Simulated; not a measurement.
# Au4Eu4In4, PBE: a self-consistent calculation at fixed positions

Program: an electronic-structure code (development build), plane waves with its own PAW datasets. The cell is strained, with displaced atoms. It was generated, and needn't be a real material.

## Input

Lengths are in Å, energies in eV and positions fractional. Keys for the starting density, mixing and convergence are left out.

```yaml
crystal:
  lattice:
    - [7.755967, 0.021648, -0.003679]
    - [0.013536, 4.852473, -0.010213]
    - [-0.004104, -0.018217, 8.686579]
  atoms:
    - { symbol: Au, position: [0.279681, 0.255747, 0.381099] }
    - { symbol: Au, position: [0.223778, 0.736682, 0.89107] }
    - { symbol: Au, position: [0.794186, 0.227221, 0.117635] }
    - { symbol: Au, position: [0.709293, 0.767259, 0.62545] }
    - { symbol: Eu, position: [0.020339, 0.235894, 0.675817] }
    - { symbol: Eu, position: [0.476675, 0.753624, 0.192279] }
    - { symbol: Eu, position: [0.536174, 0.253956, 0.844909] }
    - { symbol: Eu, position: [0.97371, 0.774249, 0.308237] }
    - { symbol: In, position: [0.144001, 0.243309, 0.066156] }
    - { symbol: In, position: [0.353574, 0.761576, 0.565879] }
    - { symbol: In, position: [0.658571, 0.224499, 0.429063] }
    - { symbol: In, position: [0.844097, 0.77405, 0.929498] }
kpoints:
  mp_grid: { grid: [3, 4, 2], shift: [0.0, 0.5, 0.0] }
magnetization:
  spin_polarized: false
scf:
  occupations: { method: fermi_dirac }
  lower_state_search: "off"
hamiltonian:
  pseudopotentials: { kind: paw }
  xc: pbe
basis:
  ecutwfc: 420
```

## Result

- Free energy: -110035.4178 eV per cell, -9169.6181 eV per atom (its zero depends on the PAW datasets)
- Energy extrapolated to zero smearing: -110033.6031 eV per cell
- Valence electrons: 196
- k-points at the start of the run: 12
- Spin: not polarised

Electrons near each atom are the smooth valence density's integral over a sphere (radii in Å: Au 1.40, Eu 1.40, In 1.40). The spheres may overlap, only waves up to 11 Å⁻¹ are summed, and the values aren't ionic charges.

| Atom | Electrons |
|---|---|
| Au 1 | 17.81 |
| Au 2 | 17.79 |
| Au 3 | 17.88 |
| Au 4 | 17.82 |
| Eu 5 | 14.65 |
| Eu 6 | 14.67 |
| Eu 7 | 14.67 |
| Eu 8 | 14.68 |
| In 9 | 11.47 |
| In 10 | 11.43 |
| In 11 | 11.44 |
| In 12 | 11.48 |

Long-wave Fourier components of the smooth valence density, as its integral over the cell times exp(-iG·r), in electrons:

| h k l | d, Å | Re | Im |
|---|---|---|---|
| 0 0 1 | 8.687 | 3.05 | -2.57 |
| 1 0 0 | 7.756 | 0.52 | 2.10 |
| 1 0 -1 | 5.788 | 12.0 | 2.07 |
| 1 0 1 | 5.783 | 7.91 | -0.47 |
| 0 1 0 | 4.852 | 9.57 | -0.05 |
| 0 0 2 | 4.343 | 0.33 | 2.15 |
| 0 1 -1 | 4.244 | 10.1 | 1.22 |
| 0 1 1 | 4.229 | -13.5 | -2.62 |
| 1 1 0 | 4.124 | 3.79 | 2.75 |
| 1 -1 0 | 4.103 | 1.76 | 11.1 |
| 2 0 0 | 3.878 | -18.8 | 0.24 |
| 1 0 -2 | 3.791 | -27.6 | 2.07 |
| 1 0 2 | 3.788 | 24.0 | -8.11 |
| 1 1 -1 | 3.731 | 16.7 | 4.59 |

This state isn't known to be the ground state.
